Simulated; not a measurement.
# Sr4Si6Ag2, a composed functional: a self-consistent calculation at fixed positions

Program: an electronic-structure code (development build), plane waves with its own PAW datasets. The cell is a known structure type with other elements put in, at an estimated volume, with no exact symmetry. It was generated, and needn't be a real material.

## Input

Lengths are in Å, energies in eV and positions fractional. Keys for the starting density, mixing and convergence are left out.

```yaml
crystal:
  lattice:
    - [-4.20916336, 7.25620337, 0.12269485]
    - [4.15826711, 0.04430653, 4.27516778]
    - [4.35020964, 7.33769869, -0.11084698]
  atoms:
    - { symbol: Sr, position: [0.268075, 0.493568, 0.713965] }
    - { symbol: Sr, position: [0.740504, 0.485859, 0.269426] }
    - { symbol: Sr, position: [0.264517, 0.523283, 0.248859] }
    - { symbol: Sr, position: [0.770682, 0.531202, 0.744994] }
    - { symbol: Si, position: [0.852952, 0.02688, 0.307584] }
    - { symbol: Si, position: [0.182996, 0.048005, 0.687771] }
    - { symbol: Si, position: [0.663583, 0.024094, 0.153754] }
    - { symbol: Si, position: [0.324546, 0.999718, 0.843662] }
    - { symbol: Si, position: [0.152547, 0.021487, 0.133234] }
    - { symbol: Si, position: [0.853371, 0.024894, 0.822595] }
    - { symbol: Ag, position: [0.659988, 0.018292, 0.661813] }
    - { symbol: Ag, position: [0.330444, 0.951966, 0.329682] }
kpoints:
  mp_grid: { grid: [3, 4, 3], shift: [0.5, 0.5, 0.0] }
magnetization:
  spin_polarized: false
scf:
  occupations: { method: cold, width: 0.0217 }
  lower_state_search: "off"
hamiltonian:
  pseudopotentials: { kind: paw }
  xc:
    exchange: { pbe: { weight: 1.0, kappa: 1.01, mu: 0.2453 } }
    correlation: { pbe: { weight: 1.0, beta: 0.0564 } }
basis:
  ecutwfc: 420
```

## Result

- Free energy: -33357.9798 eV per cell, -2779.8317 eV per atom (its zero depends on the PAW datasets)
- Energy extrapolated to zero smearing: -33357.9799 eV per cell
- Valence electrons: 102
- k-points at the start of the run: 18
- Spin: not polarised

Electrons near each atom are the smooth valence density's integral over a sphere (radii in Å: Sr 1.40, Si 1.40, Ag 1.40). The spheres may overlap, only waves up to 11 Å⁻¹ are summed, and the values aren't ionic charges.

| Atom | Electrons |
|---|---|
| Sr 1 | 8.21 |
| Sr 2 | 8.11 |
| Sr 3 | 8.09 |
| Sr 4 | 8.07 |
| Si 5 | 3.44 |
| Si 6 | 3.59 |
| Si 7 | 3.60 |
| Si 8 | 3.71 |
| Si 9 | 3.56 |
| Si 10 | 3.42 |
| Ag 11 | 18.25 |
| Ag 12 | 18.31 |

Long-wave Fourier components of the smooth valence density, as its integral over the cell times exp(-iG·r), in electrons:

| h k l | d, Å | Re | Im |
|---|---|---|---|
| 1 0 1 | 7.296 | -12.3 | 0.52 |
| 0 0 1 | 5.809 | -15.5 | -0.12 |
| 1 0 0 | 5.756 | -14.6 | -1.07 |
| 0 1 1 | 5.548 | -3.93 | -0.83 |
| 1 -1 0 | 5.490 | -18.1 | 1.83 |
| 0 1 0 | 4.387 | 17.3 | 2.18 |
| 1 -1 -1 | 4.274 | 25.1 | -6.08 |
| 1 0 2 | 3.873 | 22.7 | 1.76 |
| 2 0 1 | 3.827 | 25.1 | 1.05 |
| 1 1 2 | 3.797 | 27.9 | 6.03 |
| 1 1 1 | 3.764 | -16.3 | -7.78 |
| 1 -1 1 | 3.756 | -6.41 | 1.84 |
| 2 -1 1 | 3.741 | 24.5 | -1.55 |
| 0 1 2 | 3.719 | -2.39 | -2.02 |

This state isn't known to be the ground state.
